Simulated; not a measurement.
# Ag4K4H4, PBE: a self-consistent calculation at fixed positions

Program: an electronic-structure code (development build), plane waves with its own PAW datasets. The cell is a known structure type with other elements put in, then strained and with its atoms displaced. It was generated, and needn't be a real material.

## Input

Lengths are in Å, energies in eV and positions fractional. Keys for the starting density, mixing and convergence are left out.

```yaml
crystal:
  lattice:
    - [0.111846, -0.103089, 5.913302]
    - [5.083018, -5.29032, 3.135118]
    - [4.802617, 5.121764, -2.94938]
  atoms:
    - { symbol: Ag, position: [0.143787, 0.008289, 0.283424] }
    - { symbol: Ag, position: [0.14568, 0.719192, 0.005692] }
    - { symbol: Ag, position: [0.857243, 0.000531, 0.715688] }
    - { symbol: Ag, position: [0.862684, 0.283512, 0.001104] }
    - { symbol: K, position: [0.138758, 0.365254, 0.627424] }
    - { symbol: K, position: [0.493152, 0.36332, 0.36956] }
    - { symbol: K, position: [0.876368, 0.624165, 0.374633] }
    - { symbol: K, position: [0.499168, 0.629627, 0.628014] }
    - { symbol: H, position: [0.006398, 0.28785, 0.289276] }
    - { symbol: H, position: [0.282349, 0.715611, 0.286973] }
    - { symbol: H, position: [0.992919, 0.711331, 0.71021] }
    - { symbol: H, position: [0.711611, 0.285246, 0.707281] }
kpoints:
  mp_grid: { grid: [4, 3, 3], shift: [0.0, 0.0, 0.5] }
magnetization:
  spin_polarized: false
scf:
  occupations: { method: fermi_dirac }
  lower_state_search: "off"
hamiltonian:
  pseudopotentials: { kind: paw }
  xc: pbe
basis:
  ecutwfc: 420
```

## Result

- Free energy: -36571.9021 eV per cell, -3047.6585 eV per atom (its zero depends on the PAW datasets)
- Energy extrapolated to zero smearing: -36571.8233 eV per cell
- Valence electrons: 116
- k-points at the start of the run: 19
- Spin: not polarised

Electrons near each atom are the smooth valence density's integral over a sphere (radii in Å: Ag 1.40, K 1.40, H 0.66). The spheres may overlap, only waves up to 11 Å⁻¹ are summed, and the values aren't ionic charges.

| Atom | Electrons |
|---|---|
| Ag 1 | 17.93 |
| Ag 2 | 17.93 |
| Ag 3 | 17.92 |
| Ag 4 | 17.94 |
| K 5 | 7.91 |
| K 6 | 7.90 |
| K 7 | 7.91 |
| K 8 | 7.90 |
| H 9 | 0.61 |
| H 10 | 0.60 |
| H 11 | 0.60 |
| H 12 | 0.60 |

Long-wave Fourier components of the smooth valence density, as its integral over the cell times exp(-iG·r), in electrons:

| h k l | d, Å | Re | Im |
|---|---|---|---|
| 0 1 0 | 7.247 | 6.13 | -1.51 |
| 0 0 1 | 7.016 | 5.21 | -0.79 |
| 1 1 -1 | 5.199 | 39.2 | -1.63 |
| 1 1 0 | 5.154 | 36.9 | -0.68 |
| 0 1 -1 | 5.150 | 0.37 | 0.32 |
| 1 0 0 | 5.053 | 37.7 | -1.40 |
| 1 0 -1 | 4.990 | 38.7 | 0.50 |
| 0 1 1 | 4.938 | -0.87 | 0.73 |
| 1 2 -1 | 3.730 | -0.53 | -0.16 |
| 1 2 0 | 3.671 | -0.93 | 0.33 |
| 0 2 0 | 3.624 | -2.18 | -1.22 |
| 1 1 -2 | 3.604 | -0.97 | 1.32 |
| 1 -1 0 | 3.563 | -0.17 | 0.81 |
| 1 0 1 | 3.562 | -1.53 | -0.66 |

This state isn't known to be the ground state.
